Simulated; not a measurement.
# GaMn3N, r2SCAN: a self-consistent calculation at fixed positions

Program: an electronic-structure code (development build), plane waves with its own PAW datasets. The cell is strained, with displaced atoms. It was generated, and needn't be a real material.

## Input

Lengths are in Å, energies in eV and positions fractional. Keys for the starting density, mixing and convergence are left out.

```yaml
crystal:
  lattice:
    - [3.940965, -0.019026, 0.031886]
    - [-0.019026, 3.983906, 0.080091]
    - [0.031886, 0.080091, 4.098428]
  atoms:
    - { symbol: Ga, position: [0.98809, 0.042569, 0.968809] }
    - { symbol: Mn, position: [0.962525, 0.47525, 0.5546] }
    - { symbol: Mn, position: [0.509784, 0.982464, 0.511488] }
    - { symbol: Mn, position: [0.514742, 0.549934, 0.065449] }
    - { symbol: "N", position: [0.485014, 0.488967, 0.473076] }
kpoints:
  mp_grid: { grid: [5, 5, 5], shift: [0.5, 0.0, 0.5] }
magnetization:
  spin_polarized: false
scf:
  occupations: { method: cold, width: 0.0312 }
  lower_state_search: "off"
hamiltonian:
  pseudopotentials: { kind: paw }
  xc: r2scan
basis:
  ecutwfc: 500
```

## Result

- Free energy: -15884.6204 eV per cell, -3176.9241 eV per atom (its zero depends on the PAW datasets)
- Energy extrapolated to zero smearing: -15884.6202 eV per cell
- Valence electrons: 63
- k-points at the start of the run: 63
- Spin: not polarised

Electrons near each atom are the smooth valence density's integral over a sphere (radii in Å: Ga 1.40, Mn 1.40, N 1.02). The spheres may overlap, only waves up to 11 Å⁻¹ are summed, and the values aren't ionic charges.

| Atom | Electrons |
|---|---|
| Ga 1 | 12.05 |
| Mn 2 | 14.84 |
| Mn 3 | 14.75 |
| Mn 4 | 15.11 |
| N 5 | 5.22 |

Long-wave Fourier components of the smooth valence density, as the integral over the cell of the density times exp(-iG·r), in electrons:

| h k l | d, Å | Re | Im |
|---|---|---|---|
| 0 0 1 | 4.096 | -6.05 | 1.48 |
| 0 1 0 | 3.981 | -5.24 | 0.17 |
| 1 0 0 | 3.940 | -5.76 | 5.11 |
| 0 1 1 | 2.913 | 4.27 | 4.69 |
| 1 0 1 | 2.863 | 2.71 | 7.91 |
| 1 0 -1 | 2.817 | 3.99 | -9.92 |
| 1 -1 0 | 2.815 | 1.31 | 6.15 |
| 0 1 -1 | 2.800 | -0.08 | -2.27 |
| 1 1 0 | 2.787 | 1.63 | -9.44 |
| 1 1 1 | 2.347 | 28.5 | -6.99 |
| 1 -1 -1 | 2.338 | 28.5 | 9.35 |
| 1 -1 1 | 2.302 | 28.9 | -2.49 |
| 1 1 -1 | 2.263 | 27.4 | 3.85 |
| 0 0 2 | 2.048 | 27.2 | -8.19 |

This state isn't known to be the ground state. Spin polarisation was switched off, and a magnetic state may lie much lower.
